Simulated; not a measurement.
# Cd4Nd2, PBE: a self-consistent calculation at fixed positions

Program: an electronic-structure code (development build), plane waves with its own PAW datasets. The cell is a known structure type with other elements put in, then strained and with its atoms displaced. It was generated, and needn't be a real material.

## Input

Lengths are in Å, energies in eV and positions fractional. Keys for the starting density, mixing and convergence are left out.

```yaml
crystal:
  lattice:
    - [-2.473382, 4.023896, 4.209145]
    - [5.165953, 0.130276, 0.005629]
    - [2.68332, 3.983014, -4.041317]
  atoms:
    - { symbol: Cd, position: [0.210046, 0.152887, 0.899865] }
    - { symbol: Cd, position: [0.589627, 0.160351, 0.281356] }
    - { symbol: Cd, position: [0.797362, 0.856755, 0.11376] }
    - { symbol: Cd, position: [0.391915, 0.816345, 0.737275] }
    - { symbol: Nd, position: [0.810163, 0.517721, 0.733863] }
    - { symbol: Nd, position: [0.220782, 0.450178, 0.331365] }
kpoints:
  mp_grid: { grid: [3, 4, 3], shift: [0.5, 0.5, 0.0] }
magnetization:
  spin_polarized: false
scf:
  occupations: { method: fermi_dirac }
  lower_state_search: "off"
hamiltonian:
  pseudopotentials: { kind: paw }
  xc: pbe
basis:
  ecutwfc: 420
```

## Result

- Free energy: -47677.9594 eV per cell, -7946.3266 eV per atom (its zero depends on the PAW datasets)
- Energy extrapolated to zero smearing: -47677.2479 eV per cell
- Valence electrons: 108
- k-points at the start of the run: 18
- Spin: not polarised

Electrons near each atom are the smooth valence density's integral over a sphere (radii in Å: Cd 1.40, Nd 1.40). The spheres may overlap, only waves up to 11 Å⁻¹ are summed, and the values aren't ionic charges.

| Atom | Electrons |
|---|---|
| Cd 1 | 18.81 |
| Cd 2 | 18.76 |
| Cd 3 | 18.79 |
| Cd 4 | 18.77 |
| Nd 5 | 11.44 |
| Nd 6 | 11.44 |

Long-wave Fourier components of the smooth valence density, as its integral over the cell times exp(-iG·r), in electrons:

| h k l | d, Å | Re | Im |
|---|---|---|---|
| 1 0 0 | 5.864 | -13.2 | -2.51 |
| 0 0 1 | 5.625 | 16.4 | 0.44 |
| 0 1 1 | 4.441 | 2.62 | -2.97 |
| 0 1 0 | 4.377 | 16.7 | -1.34 |
| 1 -1 -1 | 4.374 | 17.6 | 1.52 |
| 1 -1 0 | 4.238 | -0.04 | 0.91 |
| 1 0 -1 | 4.125 | -12.3 | -0.35 |
| 1 0 1 | 3.997 | 30.7 | 3.54 |
| 1 1 0 | 3.059 | -19.3 | 1.34 |
| 1 1 1 | 3.053 | 39.4 | -0.77 |
| 2 -1 -1 | 2.988 | -25.8 | 0.29 |
| 1 -1 -2 | 2.987 | 24.0 | 3.40 |
| 0 1 2 | 2.983 | 30.1 | -6.22 |
| 2 0 0 | 2.932 | -24.7 | 4.12 |

This state isn't known to be the ground state.
